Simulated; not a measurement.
# Rb2MnCl4, LDA with spin-orbit coupling: a self-consistent calculation at fixed positions

Program: an electronic-structure code (development build), plane waves with its own PAW datasets. The cell is a known structure type with other elements put in, at an estimated volume. It was generated, and needn't be a real material.

## Input

Lengths are in Å, energies in eV and positions fractional. Keys for the starting density, mixing and convergence are left out.

```yaml
crystal:
  lattice:
    - [0.0, 5.098161, 0.0]
    - [5.098161, 0.0, 0.0]
    - [2.54908, 2.54908, -7.817279]
  atoms:
    - { symbol: Rb, position: [0.362, 0.362, 0.276] }
    - { symbol: Rb, position: [0.638, 0.638, 0.724] }
    - { symbol: Mn, position: [0.0, 0.0, 0.0], spin: 4.5, spin_axis: [0.29611, 0.29611, -0.90809] }
    - { symbol: Cl, position: [0.6544, 0.1544, 0.6912] }
    - { symbol: Cl, position: [0.1544, 0.6544, 0.6912] }
    - { symbol: Cl, position: [0.3456, 0.8456, 0.3088] }
    - { symbol: Cl, position: [0.8456, 0.3456, 0.3088] }
kpoints:
  mp_grid: { grid: [4, 4, 3], shift: [0.0, 0.0, 0.0] }
magnetization:
  noncollinear: true
  spin_orbit: true
scf:
  occupations: { method: fermi_dirac }
hamiltonian:
  pseudopotentials: { kind: paw_fr }
  xc: lda
basis:
  ecutwfc: 420
```

## Result

- Free energy: -14360.2400 eV per cell, -2051.4629 eV per atom (its zero depends on the PAW datasets)
- Energy extrapolated to zero smearing: -14360.1482 eV per cell
- Valence electrons: 61
- k-points at the start of the run: 17
- Spin: spinor wavefunctions
- Total spin moment of the cell: about (0.4, 0.4, -5.1) μB

Electrons near each atom are the smooth valence density's integral over a sphere (radii in Å: Rb 1.40, Mn 1.40, Cl 1.28). The spheres may overlap, only waves up to 11 Å⁻¹ are summed, and the values aren't ionic charges. The spin moments are the program's own, under a smooth weight round each atom that overlaps its neighbours', so an atom can show some of a neighbour's spin and they needn't add up to the total.

| Atom | Electrons | Spin moment (x, y, z), μB |
|---|---|---|
| Rb 1 | 7.76 | 0.00, 0.00, 0.00 |
| Rb 2 | 7.76 | 0.00, 0.00, 0.00 |
| Mn 3 | 13.37 | 0.36, 0.36, -4.24 |
| Cl 4 | 6.21 | 0.00, 0.00, -0.02 |
| Cl 5 | 6.21 | 0.00, 0.00, -0.02 |
| Cl 6 | 6.21 | 0.00, 0.00, -0.02 |
| Cl 7 | 6.21 | 0.00, 0.00, -0.02 |

Long-wave Fourier components of the smooth valence density, as its integral over the cell times exp(-iG·r), in electrons:

| h k l | d, Å | Re | Im |
|---|---|---|---|
| 0 0 1 | 7.817 | 1.91 | 0.00 |
| 0 1 0 | 4.847 | 4.17 | 0.00 |
| 1 0 0 | 4.847 | 4.17 | 0.00 |
| 0 1 1 | 4.847 | 4.17 | 0.00 |
| 1 0 1 | 4.847 | 4.17 | 0.00 |
| 0 0 2 | 3.909 | -13.3 | 0.00 |
| 0 1 -1 | 3.644 | 20.2 | 0.00 |
| 1 0 -1 | 3.644 | 20.2 | 0.00 |
| 0 1 2 | 3.644 | 20.2 | 0.00 |
| 1 0 2 | 3.644 | 20.2 | 0.00 |
| 1 -1 0 | 3.605 | 3.85 | 0.00 |
| 1 1 1 | 3.605 | 3.85 | 0.00 |
| 1 1 0 | 3.274 | 14.8 | 0.00 |
| 1 -1 1 | 3.274 | 14.8 | 0.00 |

This state isn't known to be the ground state.
